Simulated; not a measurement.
# Se4Cu, r2SCAN: a self-consistent calculation at fixed positions

Program: an electronic-structure code (development build), plane waves with its own PAW datasets. The system is an isolated atom, molecule or cluster in a periodic box.

## Input

Lengths are in Å, energies in eV and positions fractional. Keys for the starting density, mixing and convergence are left out.

```yaml
crystal:
  lattice:
    - [12.668837, 0.0, 0.0]
    - [0.0, 12.814169, 0.0]
    - [0.0, 0.0, 12.812719]
  atoms:
    - { symbol: Se, position: [0.617434431, 0.618686152, 0.375126514] }
    - { symbol: Cu, position: [0.510710422, 0.510317572, 0.492222765] }
    - { symbol: Se, position: [0.620613123, 0.430025634, 0.624873486] }
    - { symbol: Se, position: [0.379386877, 0.624915935, 0.579045148] }
    - { symbol: Se, position: [0.420106928, 0.375084065, 0.393541988] }
kpoints:
  mp_grid: { grid: [1, 1, 1], shift: [0.0, 0.0, 0.0] }
magnetization:
  spin_polarized: false
scf:
  occupations: { method: gaussian, width: 0.1434 }
  lower_state_search: "off"
hamiltonian:
  pseudopotentials: { kind: paw }
  xc: r2scan
basis:
  ecutwfc: 500
```

## Result

- Free energy: -28535.4131 eV per cell, -5707.0826 eV per atom (its zero depends on the PAW datasets)
- Energy extrapolated to zero smearing: -28535.2506 eV per cell
- Valence electrons: 83
- k-points at the start of the run: 1
- Spin: not polarised

Electrons near each atom are the smooth valence density's integral over a sphere (radii in Å: Se 1.40, Cu 1.40). The spheres may overlap, only waves up to 11 Å⁻¹ are summed, and the values aren't ionic charges.

| Atom | Electrons |
|---|---|
| Se 1 | 14.60 |
| Cu 2 | 18.38 |
| Se 3 | 14.61 |
| Se 4 | 14.59 |
| Se 5 | 14.60 |

Long-wave Fourier components of the smooth valence density, as its integral over the cell times exp(-iG·r), in electrons:

| h k l | d, Å | Re | Im |
|---|---|---|---|
| 0 1 0 | 12.814 | -66.2 | 5.15 |
| 0 0 1 | 12.813 | -66.6 | -3.15 |
| 1 0 0 | 12.669 | -66.4 | 4.24 |
| 0 1 1 | 9.060 | 53.9 | -4.29 |
| 0 1 -1 | 9.060 | 53.6 | -5.54 |
| 1 1 0 | 9.009 | 53.3 | -8.11 |
| 1 -1 0 | 9.009 | 54.0 | -3.09 |
| 1 0 1 | 9.009 | 54.5 | 3.07 |
| 1 0 -1 | 9.009 | 53.8 | -4.98 |
| 1 1 1 | 7.370 | -43.2 | 17.8 |
| 1 1 -1 | 7.370 | -46.6 | -7.24 |
| 1 -1 1 | 7.370 | -43.6 | -16.1 |
| 1 -1 -1 | 7.370 | -44.0 | 16.0 |
| 0 2 0 | 6.407 | 28.0 | -5.57 |

This state isn't known to be the ground state.
